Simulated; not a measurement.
# Zr2Pd, PBE with spin-orbit coupling: a self-consistent calculation at fixed positions

Program: an electronic-structure code (development build), plane waves with its own PAW datasets. The cell is strained, with displaced atoms. It was generated, and needn't be a real material.

## Input

Lengths are in Å, energies in eV and positions fractional. Keys for the starting density, mixing and convergence are left out.

```yaml
crystal:
  lattice:
    - [-0.044945, 3.367082, 0.059396]
    - [3.195542, -0.044945, 0.006371]
    - [1.564812, 1.563304, -5.403246]
  atoms:
    - { symbol: Zr, position: [0.280603, 0.341307, 0.331695] }
    - { symbol: Zr, position: [0.666285, 0.649989, 0.695348] }
    - { symbol: Pd, position: [0.025872, 0.02333, 0.9937], spin: 1, spin_axis: [0.26802, 0.26776, -0.92546] }
kpoints:
  mp_grid: { grid: [6, 6, 4], shift: [0.5, 0.0, 0.0] }
magnetization:
  noncollinear: true
  spin_orbit: true
scf:
  occupations: { method: fermi_dirac, width: 0.1411 }
hamiltonian:
  pseudopotentials: { kind: paw_fr }
  xc: pbe
basis:
  ecutwfc: 420
```

## Result

- Free energy: -15345.5835 eV per cell, -5115.1945 eV per atom (its zero depends on the PAW datasets)
- Energy extrapolated to zero smearing: -15345.5042 eV per cell
- Valence electrons: 42
- k-points at the start of the run: 144
- Spin: spinor wavefunctions, with every site's spin moment under 0.01 μB

Electrons near each atom are the smooth valence density's integral over a sphere (radii in Å: Zr 1.40, Pd 1.40). The spheres may overlap, only waves up to 11 Å⁻¹ are summed, and the values aren't ionic charges.

| Atom | Electrons |
|---|---|
| Zr 1 | 10.10 |
| Zr 2 | 10.14 |
| Pd 3 | 17.42 |

Long-wave Fourier components of the smooth valence density, as the integral over the cell of the density times exp(-iG·r), in electrons:

| h k l | d, Å | Re | Im |
|---|---|---|---|
| 0 0 1 | 5.434 | 7.75 | 1.30 |
| 1 0 0 | 3.247 | 7.76 | -2.76 |
| 1 0 1 | 3.182 | 3.22 | -2.25 |
| 0 1 0 | 3.069 | 4.90 | -1.93 |
| 0 1 1 | 3.061 | 5.57 | -0.92 |
| 0 0 2 | 2.717 | 3.98 | 2.00 |
| 1 0 -1 | 2.510 | 18.6 | 0.33 |
| 1 0 2 | 2.422 | 17.7 | -0.82 |
| 0 1 -1 | 2.401 | 17.7 | -0.77 |
| 0 1 2 | 2.390 | 17.8 | -1.85 |
| 1 -1 0 | 2.349 | 17.2 | 0.98 |
| 1 1 1 | 2.285 | 16.3 | -1.50 |
| 1 -1 -1 | 2.173 | 3.85 | -1.46 |
| 1 -1 1 | 2.140 | 6.82 | 0.12 |

This state isn't known to be the ground state.
